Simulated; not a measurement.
# Y2Hg6, a composed functional: a self-consistent calculation at fixed positions

Program: an electronic-structure code (development build), plane waves with its own PAW datasets. The cell is strained, with displaced atoms. It was generated, and needn't be a real material.

## Input

Lengths are in Å, energies in eV and positions fractional. Keys for the starting density, mixing and convergence are left out.

```yaml
crystal:
  lattice:
    - [3.313687, 5.828258, 0.12609]
    - [-3.273395, 5.804996, 0.063743]
    - [0.046419, 0.081601, 4.826194]
  atoms:
    - { symbol: "Y", position: [0.331012, 0.317625, 0.241625] }
    - { symbol: "Y", position: [0.694189, 0.629842, 0.769656] }
    - { symbol: Hg, position: [0.816021, 0.822439, 0.240236] }
    - { symbol: Hg, position: [0.167545, 0.667865, 0.723292] }
    - { symbol: Hg, position: [0.312543, 0.86226, 0.27402] }
    - { symbol: Hg, position: [0.165248, 0.157233, 0.729236] }
    - { symbol: Hg, position: [0.854319, 0.294349, 0.295938] }
    - { symbol: Hg, position: [0.674992, 0.159118, 0.758756] }
kpoints:
  mp_grid: { grid: [3, 3, 4], shift: [0.5, 0.5, 0.0] }
magnetization:
  spin_polarized: false
scf:
  occupations: { method: fermi_dirac }
  lower_state_search: "off"
hamiltonian:
  pseudopotentials: { kind: paw }
  xc:
    exchange: { pbe: { weight: 1.0, kappa: 1.022, mu: 0.1365 } }
    correlation: { pbe: { weight: 1.0, beta: 0.0887 } }
basis:
  ecutwfc: 420
```

## Result

- Free energy: -89570.5798 eV per cell, -11196.3225 eV per atom (its zero depends on the PAW datasets)
- Energy extrapolated to zero smearing: -89570.5160 eV per cell
- Valence electrons: 142
- k-points at the start of the run: 19
- Spin: not polarised

Electrons near each atom are the smooth valence density's integral over a sphere (radii in Å: Y 1.40, Hg 1.40). The spheres may overlap, only waves up to 11 Å⁻¹ are summed, and the values aren't ionic charges.

| Atom | Electrons |
|---|---|
| Y 1 | 8.81 |
| Y 2 | 8.80 |
| Hg 3 | 18.62 |
| Hg 4 | 18.60 |
| Hg 5 | 18.64 |
| Hg 6 | 18.69 |
| Hg 7 | 18.67 |
| Hg 8 | 18.62 |

Long-wave Fourier components of the smooth valence density, as its integral over the cell times exp(-iG·r), in electrons:

| h k l | d, Å | Re | Im |
|---|---|---|---|
| 1 1 0 | 5.814 | 8.05 | -2.60 |
| 1 0 0 | 5.747 | 13.3 | -0.39 |
| 0 1 0 | 5.715 | 15.0 | -3.45 |
| 0 0 1 | 4.824 | -8.71 | 0.44 |
| 1 1 1 | 3.774 | -18.7 | 9.70 |
| 1 0 1 | 3.756 | 7.10 | 4.43 |
| 0 1 -1 | 3.686 | -11.8 | 7.04 |
| 0 1 1 | 3.686 | 11.9 | -2.71 |
| 1 1 -1 | 3.653 | 9.38 | 2.00 |
| 1 0 -1 | 3.636 | -15.6 | 4.46 |
| 2 1 0 | 3.350 | -15.0 | -5.61 |
| 1 2 0 | 3.331 | -14.9 | -9.11 |
| 1 -1 0 | 3.293 | -14.3 | -0.80 |
| 2 2 0 | 2.907 | -36.2 | -3.33 |

This state isn't known to be the ground state.
